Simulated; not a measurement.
# Cl4S4Nb2, PBE: a self-consistent calculation at fixed positions

Program: an electronic-structure code (development build), plane waves with its own PAW datasets. The cell is a known structure type with other elements put in, then strained and with its atoms displaced. It was generated, and needn't be a real material.

## Input

Lengths are in Å, energies in eV and positions fractional. Keys for the starting density, mixing and convergence are left out.

```yaml
crystal:
  lattice:
    - [6.115655, -0.010402, -0.018909]
    - [-3.063033, 5.577208, 0.001576]
    - [-2.568263, 1.737358, 6.360075]
  atoms:
    - { symbol: Cl, position: [0.531358, 0.363582, 0.21827] }
    - { symbol: Cl, position: [0.404391, 0.669048, 0.778918] }
    - { symbol: S, position: [0.922756, 0.111939, 0.716969] }
    - { symbol: S, position: [0.147848, 0.951046, 0.287455] }
    - { symbol: Cl, position: [0.188691, 0.498538, 0.205781] }
    - { symbol: Cl, position: [0.82052, 0.473265, 0.815037] }
    - { symbol: S, position: [0.250073, 0.043228, 0.836151] }
    - { symbol: S, position: [0.747208, 0.975724, 0.144453] }
    - { symbol: Nb, position: [0.151439, 0.264723, 0.99213] }
    - { symbol: Nb, position: [0.857495, 0.791785, 0.98061] }
kpoints:
  mp_grid: { grid: [4, 4, 3], shift: [0.5, 0.0, 0.0] }
magnetization:
  spin_polarized: false
scf:
  occupations: { method: fermi_dirac }
  lower_state_search: "off"
hamiltonian:
  pseudopotentials: { kind: paw }
  xc: pbe
basis:
  ecutwfc: 420
```

## Result

- Free energy: -17036.3852 eV per cell, -1703.6385 eV per atom (its zero depends on the PAW datasets)
- Energy extrapolated to zero smearing: -17036.3557 eV per cell
- Valence electrons: 78
- k-points at the start of the run: 24
- Spin: not polarised

Electrons near each atom are the smooth valence density's integral over a sphere (radii in Å: Cl 1.28, S 1.32, Nb 1.40). The spheres may overlap, only waves up to 11 Å⁻¹ are summed, and the values aren't ionic charges.

| Atom | Electrons |
|---|---|
| Cl 1 | 6.41 |
| Cl 2 | 6.30 |
| S 3 | 5.96 |
| S 4 | 5.45 |
| Cl 5 | 6.30 |
| Cl 6 | 6.26 |
| S 7 | 5.49 |
| S 8 | 5.31 |
| Nb 9 | 12.15 |
| Nb 10 | 11.80 |

Long-wave Fourier components of the smooth valence density, as the integral over the cell of the density times exp(-iG·r), in electrons:

| h k l | d, Å | Re | Im |
|---|---|---|---|
| 0 0 1 | 6.355 | 31.5 | 1.94 |
| 0 1 0 | 5.378 | 0.81 | -2.80 |
| 1 0 0 | 5.224 | 13.4 | -4.08 |
| 1 -1 -1 | 5.055 | 17.3 | 4.69 |
| 1 -1 0 | 4.824 | 18.3 | 3.84 |
| 0 1 1 | 4.766 | -2.85 | 0.22 |
| 1 0 -1 | 4.558 | 13.6 | -2.55 |
| 0 1 -1 | 3.660 | 2.82 | -1.35 |
| 1 0 1 | 3.659 | 5.22 | 3.09 |
| 1 -1 -2 | 3.434 | 1.70 | 0.41 |
| 1 -1 1 | 3.222 | 10.5 | 0.82 |
| 0 0 2 | 3.177 | -5.63 | 2.92 |
| 1 -2 -1 | 3.174 | -0.61 | -3.53 |
| 1 1 0 | 3.171 | -2.39 | 0.45 |

This state isn't known to be the ground state.
